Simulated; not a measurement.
# Te8K4, a composed functional: a self-consistent calculation at fixed positions

Program: an electronic-structure code (development build), plane waves with its own PAW datasets. The cell is a known structure type with other elements put in, then strained and with its atoms displaced. It was generated, and needn't be a real material.

## Input

Lengths are in Å, energies in eV and positions fractional. Keys for the starting density, mixing and convergence are left out.

```yaml
crystal:
  lattice:
    - [3.224808, 5.413055, 0.127748]
    - [-3.221368, 5.411069, 0.080711]
    - [0.081902, 0.209565, 10.805682]
  atoms:
    - { symbol: Te, position: [0.166816, 0.180232, 0.237271] }
    - { symbol: Te, position: [0.822107, 0.396501, 0.753533] }
    - { symbol: Te, position: [0.658525, 0.192852, 0.24055] }
    - { symbol: Te, position: [0.843807, 0.810319, 0.759309] }
    - { symbol: Te, position: [0.218802, 0.678247, 0.259597] }
    - { symbol: Te, position: [0.337751, 0.814155, 0.723938] }
    - { symbol: Te, position: [0.999908, 0.003181, 0.9954] }
    - { symbol: Te, position: [0.003465, 0.977474, 0.496668] }
    - { symbol: K, position: [0.332699, 0.331764, 0.913539] }
    - { symbol: K, position: [0.617482, 0.701447, 0.430447] }
    - { symbol: K, position: [0.43305, 0.319619, 0.549527] }
    - { symbol: K, position: [0.679058, 0.642636, 0.047981] }
kpoints:
  mp_grid: { grid: [3, 3, 2], shift: [0.5, 0.0, 0.0] }
magnetization:
  spin_polarized: false
scf:
  occupations: { method: fermi_dirac }
  lower_state_search: "off"
hamiltonian:
  pseudopotentials: { kind: paw }
  xc: { exchange: rpbe, correlation: pbe }
basis:
  ecutwfc: 420
```

## Result

- Free energy: -62081.2462 eV per cell, -5173.4372 eV per atom (its zero depends on the PAW datasets)
- Energy extrapolated to zero smearing: -62081.1303 eV per cell
- Valence electrons: 164
- k-points at the start of the run: 10
- Spin: not polarised

Electrons near each atom are the smooth valence density's integral over a sphere (radii in Å: Te 1.40, K 1.40). The spheres may overlap, only waves up to 11 Å⁻¹ are summed, and the values aren't ionic charges.

| Atom | Electrons |
|---|---|
| Te 1 | 14.05 |
| Te 2 | 14.15 |
| Te 3 | 14.04 |
| Te 4 | 14.11 |
| Te 5 | 14.07 |
| Te 6 | 14.07 |
| Te 7 | 14.06 |
| Te 8 | 14.09 |
| K 9 | 7.84 |
| K 10 | 7.86 |
| K 11 | 7.87 |
| K 12 | 7.85 |

Long-wave Fourier components of the smooth valence density, as its integral over the cell times exp(-iG·r), in electrons:

| h k l | d, Å | Re | Im |
|---|---|---|---|
| 0 0 1 | 10.799 | -0.45 | 0.83 |
| 1 0 0 | 5.538 | 16.5 | 0.11 |
| 0 1 0 | 5.537 | 17.5 | 5.34 |
| 1 1 0 | 5.409 | 30.6 | -3.48 |
| 0 0 2 | 5.399 | -32.1 | 0.73 |
| 1 0 1 | 4.994 | -10.2 | 6.42 |
| 0 1 1 | 4.941 | -20.3 | -11.0 |
| 0 1 -1 | 4.913 | 16.3 | -0.63 |
| 1 1 1 | 4.913 | 4.65 | -9.64 |
| 1 0 -1 | 4.864 | 22.9 | -0.90 |
| 1 1 -1 | 4.763 | -15.7 | 5.16 |
| 1 0 2 | 3.930 | 4.14 | 6.13 |
| 1 1 2 | 3.897 | 1.48 | 0.85 |
| 0 1 2 | 3.879 | 9.81 | -3.24 |

This state isn't known to be the ground state.
